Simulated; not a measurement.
# Ag4Cs4O4B, r2SCAN: a self-consistent calculation at fixed positions

Program: an electronic-structure code (development build), plane waves with its own PAW datasets. The cell is a crystal's, with a point defect. It was generated, and needn't be a real material.

## Input

Lengths are in Å, energies in eV and positions fractional. Keys for the starting density, mixing and convergence are left out.

```yaml
crystal:
  lattice:
    - [0.059805, -0.054717, 6.141904]
    - [5.123055, -5.13334, 3.166043]
    - [5.056258, 5.126347, -3.066728]
  atoms:
    - { symbol: Ag, position: [0.139941, 0.492104, 0.203484] }
    - { symbol: Ag, position: [0.395886, 0.200735, 0.506568] }
    - { symbol: Ag, position: [0.385193, 0.491902, 0.790934] }
    - { symbol: Ag, position: [0.103832, 0.803926, 0.477372] }
    - { symbol: Cs, position: [0.767958, 0.167699, 0.191629] }
    - { symbol: Cs, position: [0.102308, 0.177512, 0.808836] }
    - { symbol: Cs, position: [0.766814, 0.797141, 0.831124] }
    - { symbol: Cs, position: [0.458816, 0.816615, 0.219665] }
    - { symbol: O, position: [0.265787, 0.790361, 0.796411] }
    - { symbol: O, position: [0.943736, 0.791057, 0.192236] }
    - { symbol: O, position: [0.25854, 0.196758, 0.214468] }
    - { symbol: O, position: [0.622963, 0.218756, 0.790705] }
    - { symbol: B, position: [0.05425, 0.499987, 0.539498] }
kpoints:
  mp_grid: { grid: [4, 3, 3], shift: [0.0, 0.5, 0.5] }
magnetization:
  spin_polarized: false
scf:
  occupations: { method: cold, width: 0.0239 }
  lower_state_search: "off"
hamiltonian:
  pseudopotentials: { kind: paw }
  xc: r2scan
total_charge: 1
basis:
  ecutwfc: 500
```

## Result

- Free energy: -55592.6441 eV per cell, -4276.3572 eV per atom (its zero depends on the PAW datasets)
- Energy extrapolated to zero smearing: -55592.6441 eV per cell
- Valence electrons: 138
- k-points at the start of the run: 19
- Spin: not polarised

Electrons near each atom are the smooth valence density's integral over a sphere (radii in Å: Ag 1.40, Cs 1.40, O 0.95, B 1.15). The spheres may overlap, only waves up to 11 Å⁻¹ are summed, and the values aren't ionic charges.

| Atom | Electrons |
|---|---|
| Ag 1 | 18.01 |
| Ag 2 | 18.08 |
| Ag 3 | 18.15 |
| Ag 4 | 18.02 |
| Cs 5 | 6.70 |
| Cs 6 | 6.70 |
| Cs 7 | 6.70 |
| Cs 8 | 6.69 |
| O 9 | 5.50 |
| O 10 | 5.59 |
| O 11 | 5.56 |
| O 12 | 5.57 |
| B 13 | 2.13 |

Long-wave Fourier components of the smooth valence density, as its integral over the cell times exp(-iG·r), in electrons:

| h k l | d, Å | Re | Im |
|---|---|---|---|
| 0 1 0 | 7.210 | -8.50 | -1.09 |
| 0 0 1 | 7.202 | -11.1 | -1.69 |
| 1 1 0 | 5.303 | -0.94 | 42.3 |
| 1 1 -1 | 5.303 | -0.79 | -34.1 |
| 1 0 0 | 5.220 | 1.06 | -42.5 |
| 1 0 -1 | 5.213 | 2.12 | 39.0 |
| 0 1 -1 | 5.102 | -15.3 | 3.84 |
| 0 1 1 | 5.089 | -8.62 | -2.28 |
| 1 2 -1 | 3.706 | -7.00 | -17.8 |
| 1 2 0 | 3.704 | 2.63 | 4.49 |
| 1 1 1 | 3.673 | 2.94 | 12.2 |
| 1 1 -2 | 3.673 | -5.87 | -16.9 |
| 1 0 1 | 3.648 | -2.55 | -8.30 |
| 1 0 -2 | 3.640 | 3.07 | 10.0 |

This state isn't known to be the ground state.
